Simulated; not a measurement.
# SrO3, PBE: a self-consistent calculation at fixed positions

Program: an electronic-structure code (development build), plane waves with its own PAW datasets. The cell is a crystal's, with a point defect. It was generated, and needn't be a real material.

## Input

Lengths are in Å, energies in eV and positions fractional. Keys for the starting density, mixing and convergence are left out.

```yaml
crystal:
  lattice:
    - [3.771096, -0.021383, 0.081656]
    - [-0.021383, 3.671527, 0.029515]
    - [0.081656, 0.029515, 3.793448]
  atoms:
    - { symbol: Sr, position: [0.041463, 0.997539, 0.987421] }
    - { symbol: O, position: [0.504745, 0.500045, 0.030604] }
    - { symbol: O, position: [0.020662, 0.499548, 0.459787] }
    - { symbol: O, position: [0.506397, 0.933461, 0.476982] }
kpoints:
  mp_grid: { grid: [5, 5, 5], shift: [0.0, 0.5, 0.5] }
magnetization:
  spin_polarized: false
scf:
  occupations: { method: fermi_dirac }
hamiltonian:
  pseudopotentials: { kind: paw }
  xc: pbe
basis:
  ecutwfc: 420
```

## Result

- Free energy: -5240.4109 eV per cell, -1310.1027 eV per atom (its zero depends on the PAW datasets)
- Energy extrapolated to zero smearing: -5240.3234 eV per cell
- Valence electrons: 28
- k-points at the start of the run: 63
- Spin: not polarised

Electrons near each atom are the smooth valence density's integral over a sphere (radii in Å: Sr 1.40, O 0.95). The spheres may overlap, only waves up to 11 Å⁻¹ are summed, and the values aren't ionic charges.

| Atom | Electrons |
|---|---|
| Sr 1 | 8.11 |
| O 2 | 5.28 |
| O 3 | 5.28 |
| O 4 | 5.26 |

Long-wave Fourier components of the smooth valence density, as its integral over the cell times exp(-iG·r), in electrons:

| h k l | d, Å | Re | Im |
|---|---|---|---|
| 0 0 1 | 3.790 | 1.12 | -2.42 |
| 1 0 0 | 3.768 | 0.78 | -1.82 |
| 0 1 0 | 3.671 | 0.49 | 2.04 |
| 1 0 1 | 2.732 | 0.12 | 0.05 |
| 0 1 1 | 2.659 | 0.50 | 0.02 |
| 1 -1 0 | 2.645 | 0.28 | 1.06 |
| 1 0 -1 | 2.616 | -0.07 | -1.16 |
| 0 1 -1 | 2.616 | 0.04 | -2.99 |
| 1 1 0 | 2.614 | 0.12 | -2.00 |
| 1 1 1 | 2.195 | 12.1 | 0.87 |
| 1 -1 1 | 2.189 | 12.2 | -1.83 |
| 1 -1 -1 | 2.151 | 11.3 | -3.43 |
| 1 1 -1 | 2.111 | 11.5 | -0.81 |
| 0 0 2 | 1.895 | 9.34 | 1.28 |

This state isn't known to be the ground state.
